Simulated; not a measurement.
# SrPt2Si2, PBE: a self-consistent calculation at fixed positions

Program: an electronic-structure code (development build), plane waves with its own PAW datasets. The cell is a known structure type with other elements put in, then strained and with its atoms displaced. It was generated, and needn't be a real material.

## Input

Lengths are in Å, energies in eV and positions fractional. Keys for the starting density, mixing and convergence are left out.

```yaml
crystal:
  lattice:
    - [-0.026519, 4.22498, 0.035973]
    - [4.31694, -0.026519, -0.071891]
    - [2.232205, 2.0557, -5.229213]
  atoms:
    - { symbol: Sr, position: [0.961347, 0.011885, 0.965696] }
    - { symbol: Pt, position: [0.799156, 0.228017, 0.532585] }
    - { symbol: Pt, position: [0.244604, 0.796525, 0.467597] }
    - { symbol: Si, position: [0.403663, 0.34843, 0.25269] }
    - { symbol: Si, position: [0.678877, 0.639136, 0.747245] }
kpoints:
  mp_grid: { grid: [5, 5, 4], shift: [0.0, 0.0, 0.5] }
magnetization:
  spin_polarized: false
scf:
  occupations: { method: fermi_dirac }
  lower_state_search: "off"
hamiltonian:
  pseudopotentials: { kind: paw }
  xc: pbe
basis:
  ecutwfc: 420
```

## Result

- Free energy: -29864.7050 eV per cell, -5972.9410 eV per atom (its zero depends on the PAW datasets)
- Energy extrapolated to zero smearing: -29864.6622 eV per cell
- Valence electrons: 54
- k-points at the start of the run: 50
- Spin: not polarised

Electrons near each atom are the smooth valence density's integral over a sphere (radii in Å: Sr 1.40, Pt 1.40, Si 1.40). The spheres may overlap, only waves up to 11 Å⁻¹ are summed, and the values aren't ionic charges.

| Atom | Electrons |
|---|---|
| Sr 1 | 8.20 |
| Pt 2 | 17.21 |
| Pt 3 | 17.25 |
| Si 4 | 3.73 |
| Si 5 | 3.75 |

Long-wave Fourier components of the smooth valence density, as its integral over the cell times exp(-iG·r), in electrons:

| h k l | d, Å | Re | Im |
|---|---|---|---|
| 0 0 1 | 5.208 | -22.4 | 1.61 |
| 0 1 1 | 4.034 | 2.80 | 0.78 |
| 0 1 0 | 3.941 | 9.51 | -0.98 |
| 1 0 0 | 3.937 | 8.03 | 1.52 |
| 1 0 1 | 3.892 | -6.93 | 4.77 |
| 1 -1 0 | 3.037 | -13.8 | 1.99 |
| 1 1 1 | 3.001 | -14.7 | 5.86 |
| 0 1 2 | 2.750 | 1.04 | 1.78 |
| 1 0 -1 | 2.704 | 5.80 | -0.27 |
| 1 -1 -1 | 2.665 | 22.8 | -0.71 |
| 0 1 -1 | 2.662 | -3.00 | -0.46 |
| 1 0 2 | 2.661 | 14.4 | 0.74 |
| 1 1 2 | 2.613 | 20.5 | -1.71 |
| 0 0 2 | 2.604 | 19.2 | 1.55 |

This state isn't known to be the ground state.
